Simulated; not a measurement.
# Se4TiZr, r2SCAN with spin-orbit coupling: a self-consistent calculation at fixed positions

Program: an electronic-structure code (development build), plane waves with its own PAW datasets. The cell is strained, with displaced atoms. It was generated, and needn't be a real material.

## Input

Lengths are in Å, energies in eV and positions fractional. Keys for the starting density, mixing and convergence are left out.

```yaml
crystal:
  lattice:
    - [6.304998, -0.015845, -0.004379]
    - [-0.009531, 3.668166, -0.021546]
    - [-0.00445, -0.036409, 6.36236]
  atoms:
    - { symbol: Se, position: [0.249332, 0.004434, 0.325374] }
    - { symbol: Se, position: [0.757584, 0.004458, 0.667685] }
    - { symbol: Ti, position: [0.000378, 0.989872, 0.000521], spin: 1, spin_axis: [-0.0007, -0.00572, 0.99998] }
    - { symbol: Se, position: [0.244816, 0.497782, 0.828067] }
    - { symbol: Se, position: [0.754253, 0.495349, 0.171504] }
    - { symbol: Zr, position: [0.002726, 0.500303, 0.505319] }
kpoints:
  mp_grid: { grid: [3, 5, 3], shift: [0.5, 0.0, 0.5] }
magnetization:
  noncollinear: true
  spin_orbit: true
scf:
  occupations: { method: fermi_dirac }
hamiltonian:
  pseudopotentials: { kind: paw_fr }
  xc: r2scan
basis:
  ecutwfc: 500
```

## Result

- Free energy: -28601.3020 eV per cell, -4766.8837 eV per atom (its zero depends on the PAW datasets)
- Energy extrapolated to zero smearing: -28601.2905 eV per cell
- Valence electrons: 88
- k-points at the start of the run: 45
- Spin: spinor wavefunctions, with every site's spin moment under 0.01 μB

Electrons near each atom are the smooth valence density's integral over a sphere (radii in Å: Se 1.40, Ti 1.40, Zr 1.40). The spheres may overlap, only waves up to 11 Å⁻¹ are summed, and the values aren't ionic charges.

| Atom | Electrons |
|---|---|
| Se 1 | 15.14 |
| Se 2 | 15.17 |
| Ti 3 | 10.71 |
| Se 4 | 15.12 |
| Se 5 | 15.09 |
| Zr 6 | 10.07 |

Long-wave Fourier components of the smooth valence density, as its integral over the cell times exp(-iG·r), in electrons:

| h k l | d, Å | Re | Im |
|---|---|---|---|
| 0 0 1 | 6.362 | 0.44 | 0.00 |
| 1 0 0 | 6.305 | 21.8 | -0.21 |
| 1 0 -1 | 4.481 | 0.84 | -1.16 |
| 1 0 1 | 4.475 | 0.92 | 0.47 |
| 0 1 0 | 3.668 | 1.08 | -0.67 |
| 0 1 -1 | 3.194 | -7.60 | 1.04 |
| 0 0 2 | 3.181 | -11.2 | -1.06 |
| 1 -1 0 | 3.178 | 1.00 | -0.37 |
| 1 1 0 | 3.163 | 1.36 | 0.53 |
| 0 1 1 | 3.162 | -7.91 | 0.05 |
| 2 0 0 | 3.152 | -31.2 | 0.60 |
| 1 -1 1 | 2.853 | -25.5 | -0.96 |
| 1 1 -1 | 2.845 | 48.8 | -0.35 |
| 1 0 -2 | 2.842 | -23.5 | 1.49 |

This state isn't known to be the ground state.
